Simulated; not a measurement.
# Mg8Au4, a composed functional: a self-consistent calculation at fixed positions

Program: an electronic-structure code (development build), plane waves with its own PAW datasets. The cell is a crystal's, with a point defect. It was generated, and needn't be a real material.

## Input

Lengths are in Å, energies in eV and positions fractional. Keys for the starting density, mixing and convergence are left out.

```yaml
crystal:
  lattice:
    - [6.15891, -0.174379, -0.083646]
    - [-0.128916, 4.276165, 0.034446]
    - [-0.112951, 0.062917, 8.210855]
  atoms:
    - { symbol: Mg, position: [0.801501, 0.265132, 0.069414] }
    - { symbol: Mg, position: [0.692285, 0.744404, 0.567477] }
    - { symbol: Mg, position: [0.307451, 0.245915, 0.419528] }
    - { symbol: Mg, position: [0.189778, 0.751971, 0.933917] }
    - { symbol: Mg, position: [0.293199, 0.255821, 0.090242] }
    - { symbol: Au, position: [0.215681, 0.739739, 0.603778] }
    - { symbol: Au, position: [0.784321, 0.252284, 0.403553] }
    - { symbol: Au, position: [0.714312, 0.748487, 0.889791] }
    - { symbol: Au, position: [0.45894, 0.231638, 0.7792] }
    - { symbol: Mg, position: [0.038179, 0.750489, 0.274825] }
    - { symbol: Mg, position: [0.965825, 0.247966, 0.723103] }
    - { symbol: Mg, position: [0.522943, 0.754172, 0.225062] }
kpoints:
  mp_grid: { grid: [3, 4, 3], shift: [0.0, 0.5, 0.5] }
magnetization:
  spin_polarized: false
scf:
  occupations: { method: gaussian, width: 0.174 }
  lower_state_search: "off"
hamiltonian:
  pseudopotentials: { kind: paw }
  xc: { exchange: r2scan, correlation: pbe }
basis:
  ecutwfc: 500
```

## Result

- Free energy: -68060.4227 eV per cell, -5671.7019 eV per atom (its zero depends on the PAW datasets)
- Energy extrapolated to zero smearing: -68060.3976 eV per cell
- Valence electrons: 156
- k-points at the start of the run: 18
- Spin: not polarised

Electrons near each atom are the smooth valence density's integral over a sphere (radii in Å: Mg 1.40, Au 1.40). The spheres may overlap, only waves up to 11 Å⁻¹ are summed, and the values aren't ionic charges.

| Atom | Electrons |
|---|---|
| Mg 1 | 9.11 |
| Mg 2 | 9.14 |
| Mg 3 | 9.08 |
| Mg 4 | 9.10 |
| Mg 5 | 9.21 |
| Au 6 | 17.97 |
| Au 7 | 18.00 |
| Au 8 | 18.00 |
| Au 9 | 17.90 |
| Mg 10 | 9.01 |
| Mg 11 | 8.98 |
| Mg 12 | 9.03 |

Long-wave Fourier components of the smooth valence density, as its integral over the cell times exp(-iG·r), in electrons:

| h k l | d, Å | Re | Im |
|---|---|---|---|
| 0 0 1 | 8.208 | -5.10 | 14.2 |
| 1 0 0 | 6.149 | -6.78 | 4.65 |
| 1 0 -1 | 4.985 | -10.9 | 11.0 |
| 1 0 1 | 4.860 | -1.44 | -3.40 |
| 0 1 0 | 4.271 | -0.32 | 0.10 |
| 0 0 2 | 4.104 | -1.21 | 9.70 |
| 0 1 1 | 3.811 | -5.86 | 4.43 |
| 0 1 -1 | 3.766 | 6.46 | 1.92 |
| 1 -1 0 | 3.607 | -6.66 | -5.59 |
| 1 0 -2 | 3.456 | 24.8 | 7.19 |
| 1 1 0 | 3.416 | 2.72 | 3.84 |
| 1 0 2 | 3.372 | -13.1 | -0.04 |
| 1 -1 -1 | 3.337 | 6.91 | -6.62 |
| 1 -1 1 | 3.269 | 16.4 | 2.55 |

This state isn't known to be the ground state.
